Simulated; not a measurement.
# O6Pb2TeMg, r2SCAN: a self-consistent calculation at fixed positions

Program: an electronic-structure code (development build), plane waves with its own PAW datasets. The cell matches entry 1008899 of the Crystallography Open Database, at 1.011 times its volume per atom.

## Input

Lengths are in Å, energies in eV and positions fractional. Keys for the starting density, mixing and convergence are left out.

```yaml
crystal:
  lattice:
    - [0.0, 4.00606516, 4.00606516]
    - [4.00606516, 0.0, 4.00606516]
    - [4.00606516, 4.00606516, 0.0]
  atoms:
    - { symbol: O, position: [0.7393, 0.2607, 0.2607] }
    - { symbol: O, position: [0.2607, 0.7393, 0.2607] }
    - { symbol: O, position: [0.2607, 0.7393, 0.7393] }
    - { symbol: O, position: [0.7393, 0.2607, 0.7393] }
    - { symbol: O, position: [0.2607, 0.2607, 0.7393] }
    - { symbol: O, position: [0.7393, 0.7393, 0.2607] }
    - { symbol: Pb, position: [0.25, 0.25, 0.25] }
    - { symbol: Pb, position: [0.75, 0.75, 0.75] }
    - { symbol: Te, position: [0.5, 0.5, 0.5] }
    - { symbol: Mg, position: [0.0, 0.0, 0.0] }
kpoints:
  mp_grid: { grid: [4, 4, 4], shift: [0.0, 0.0, 0.0] }
magnetization:
  spin_polarized: false
scf:
  occupations: { method: gaussian, width: 0.2095 }
  lower_state_search: "off"
hamiltonian:
  pseudopotentials: { kind: paw }
  xc: r2scan
basis:
  ecutwfc: 500
```

## Result

- Free energy: -36174.9634 eV per cell, -3617.4963 eV per atom (its zero depends on the PAW datasets)
- Energy extrapolated to zero smearing: -36174.9634 eV per cell
- Valence electrons: 90
- k-points at the start of the run: 8
- Spin: not polarised

Electrons near each atom are the smooth valence density's integral over a sphere (radii in Å: O 0.95, Pb 1.40, Te 1.40, Mg 1.40). The spheres may overlap, only waves up to 11 Å⁻¹ are summed, and the values aren't ionic charges.

| Atom | Electrons |
|---|---|
| O 1 | 5.78 |
| O 2 | 5.78 |
| O 3 | 5.78 |
| O 4 | 5.78 |
| O 5 | 5.78 |
| O 6 | 5.78 |
| Pb 7 | 11.74 |
| Pb 8 | 11.74 |
| Te 9 | 15.42 |
| Mg 10 | 9.50 |

Long-wave Fourier components of the smooth valence density, as its integral over the cell times exp(-iG·r), in electrons:

| h k l | d, Å | Re | Im |
|---|---|---|---|
| 0 0 1 | 4.626 | -5.94 | 0.00 |
| 0 1 0 | 4.626 | -5.94 | 0.00 |
| 1 0 0 | 4.626 | -5.94 | 0.00 |
| 1 1 1 | 4.626 | -5.94 | 0.00 |
| 0 1 1 | 4.006 | 10.7 | 0.00 |
| 1 0 1 | 4.006 | 10.7 | 0.00 |
| 1 1 0 | 4.006 | 10.7 | 0.00 |
| 0 1 -1 | 2.833 | 21.0 | 0.00 |
| 1 0 -1 | 2.833 | 21.0 | 0.00 |
| 1 1 2 | 2.833 | 21.0 | 0.00 |
| 1 2 1 | 2.833 | 21.0 | 0.00 |
| 1 -1 0 | 2.833 | 21.0 | 0.00 |
| 2 1 1 | 2.833 | 21.0 | 0.00 |
| 0 1 2 | 2.416 | -0.59 | 0.00 |

This state isn't known to be the ground state.
